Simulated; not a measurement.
# Ga3Y, PBE: a self-consistent calculation at fixed positions

Program: an electronic-structure code (development build), plane waves with its own PAW datasets. The cell is a known structure type with other elements put in, then strained and with its atoms displaced. It was generated, and needn't be a real material.

## Input

Lengths are in Å, energies in eV and positions fractional. Keys for the starting density, mixing and convergence are left out.

```yaml
crystal:
  lattice:
    - [4.101076, 0.01995, 0.053185]
    - [0.01995, 4.142759, 0.010166]
    - [0.053185, 0.010166, 4.07155]
  atoms:
    - { symbol: Ga, position: [0.997229, 0.510296, 0.489999] }
    - { symbol: Ga, position: [0.494868, 0.009808, 0.515397] }
    - { symbol: Ga, position: [0.491085, 0.482332, 0.008225] }
    - { symbol: "Y", position: [0.001988, 0.994981, 0.028693] }
kpoints:
  mp_grid: { grid: [5, 4, 5], shift: [0.5, 0.0, 0.5] }
magnetization:
  spin_polarized: false
scf:
  occupations: { method: fermi_dirac }
  lower_state_search: "off"
hamiltonian:
  pseudopotentials: { kind: paw }
  xc: pbe
basis:
  ecutwfc: 420
```

## Result

- Free energy: -15199.4297 eV per cell, -3799.8574 eV per atom (its zero depends on the PAW datasets)
- Energy extrapolated to zero smearing: -15199.4065 eV per cell
- Valence electrons: 50
- k-points at the start of the run: 51
- Spin: not polarised

Electrons near each atom are the smooth valence density's integral over a sphere (radii in Å: Ga 1.40, Y 1.40). The spheres may overlap, only waves up to 11 Å⁻¹ are summed, and the values aren't ionic charges.

| Atom | Electrons |
|---|---|
| Ga 1 | 12.13 |
| Ga 2 | 12.13 |
| Ga 3 | 12.12 |
| Y 4 | 9.21 |

Long-wave Fourier components of the smooth valence density, as its integral over the cell times exp(-iG·r), in electrons:

| h k l | d, Å | Re | Im |
|---|---|---|---|
| 0 1 0 | 4.143 | -3.21 | -0.90 |
| 1 0 0 | 4.100 | -3.27 | -0.83 |
| 0 0 1 | 4.071 | -3.37 | -1.48 |
| 1 1 0 | 2.928 | -3.98 | 2.28 |
| 1 0 1 | 2.927 | -3.95 | -2.33 |
| 0 1 1 | 2.910 | -3.81 | 0.10 |
| 1 -1 0 | 2.900 | -3.84 | -2.29 |
| 0 1 -1 | 2.897 | -3.96 | -1.84 |
| 1 0 -1 | 2.852 | -4.00 | 1.42 |
| 1 1 1 | 2.402 | 27.4 | -0.57 |
| 1 -1 1 | 2.379 | 27.1 | -0.56 |
| 1 1 -1 | 2.353 | 26.8 | 2.09 |
| 1 -1 -1 | 2.345 | 26.9 | 2.09 |
| 0 2 0 | 2.071 | 24.0 | -0.05 |

This state isn't known to be the ground state.
